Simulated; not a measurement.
# Pd6Lu4, PBEsol: a self-consistent calculation at fixed positions

Program: an electronic-structure code (development build), plane waves with its own PAW datasets. The cell is disordered. It was generated, and needn't be a real material.

## Input

Lengths are in Å, energies in eV and positions fractional. Keys for the starting density, mixing and convergence are left out.

```yaml
crystal:
  lattice:
    - [6.447034, -0.299332, 0.677558]
    - [0.865108, 5.144808, -0.188815]
    - [-0.82396, -0.887817, 6.119072]
  atoms:
    - { symbol: Pd, position: [0.613423, 0.525129, 0.335485] }
    - { symbol: Pd, position: [0.98169, 0.558204, 0.469848] }
    - { symbol: Pd, position: [0.621449, 0.459003, 0.922895] }
    - { symbol: Pd, position: [0.844956, 0.788788, 0.831058] }
    - { symbol: Pd, position: [0.079145, 0.189287, 0.673467] }
    - { symbol: Pd, position: [0.239117, 0.766206, 0.771755] }
    - { symbol: Lu, position: [0.513171, 0.987214, 0.110597] }
    - { symbol: Lu, position: [0.223165, 0.485875, 0.100822] }
    - { symbol: Lu, position: [0.993271, 0.046563, 0.226435] }
    - { symbol: Lu, position: [0.525948, 0.034066, 0.606076] }
kpoints:
  mp_grid: { grid: [3, 4, 3], shift: [0.5, 0.0, 0.0] }
magnetization:
  spin_polarized: false
scf:
  occupations: { method: fermi_dirac, width: 0.0528 }
  lower_state_search: "off"
hamiltonian:
  pseudopotentials: { kind: paw }
  xc: pbesol
basis:
  ecutwfc: 420
```

## Result

- Free energy: -99888.2344 eV per cell, -9988.8234 eV per atom (its zero depends on the PAW datasets)
- Energy extrapolated to zero smearing: -99888.2058 eV per cell
- Valence electrons: 208
- k-points at the start of the run: 19
- Spin: not polarised

Electrons near each atom are the smooth valence density's integral over a sphere (radii in Å: Pd 1.40, Lu 1.40). The spheres may overlap, only waves up to 11 Å⁻¹ are summed, and the values aren't ionic charges.

| Atom | Electrons |
|---|---|
| Pd 1 | 17.33 |
| Pd 2 | 17.50 |
| Pd 3 | 17.37 |
| Pd 4 | 17.49 |
| Pd 5 | 17.31 |
| Pd 6 | 17.40 |
| Lu 7 | 23.07 |
| Lu 8 | 23.02 |
| Lu 9 | 22.94 |
| Lu 10 | 22.92 |

Long-wave Fourier components of the smooth valence density, as its integral over the cell times exp(-iG·r), in electrons:

| h k l | d, Å | Re | Im |
|---|---|---|---|
| 1 0 0 | 6.446 | -1.85 | -2.59 |
| 0 0 1 | 6.115 | 13.8 | -0.93 |
| 0 1 0 | 5.085 | 8.03 | 9.00 |
| 1 0 1 | 4.438 | -12.0 | -8.23 |
| 1 0 -1 | 4.435 | -15.7 | -7.53 |
| 0 1 -1 | 4.352 | 7.29 | -1.82 |
| 1 1 0 | 4.232 | -13.5 | 3.54 |
| 1 -1 0 | 3.789 | -5.09 | 4.44 |
| 1 1 -1 | 3.780 | 14.9 | 25.7 |
| 0 1 1 | 3.579 | -17.4 | 16.0 |
| 1 -1 1 | 3.456 | 29.3 | -1.38 |
| 1 1 1 | 3.241 | 14.1 | 5.86 |
| 2 0 0 | 3.223 | 39.7 | -35.2 |
| 0 0 2 | 3.057 | -16.4 | -27.3 |

This state isn't known to be the ground state.
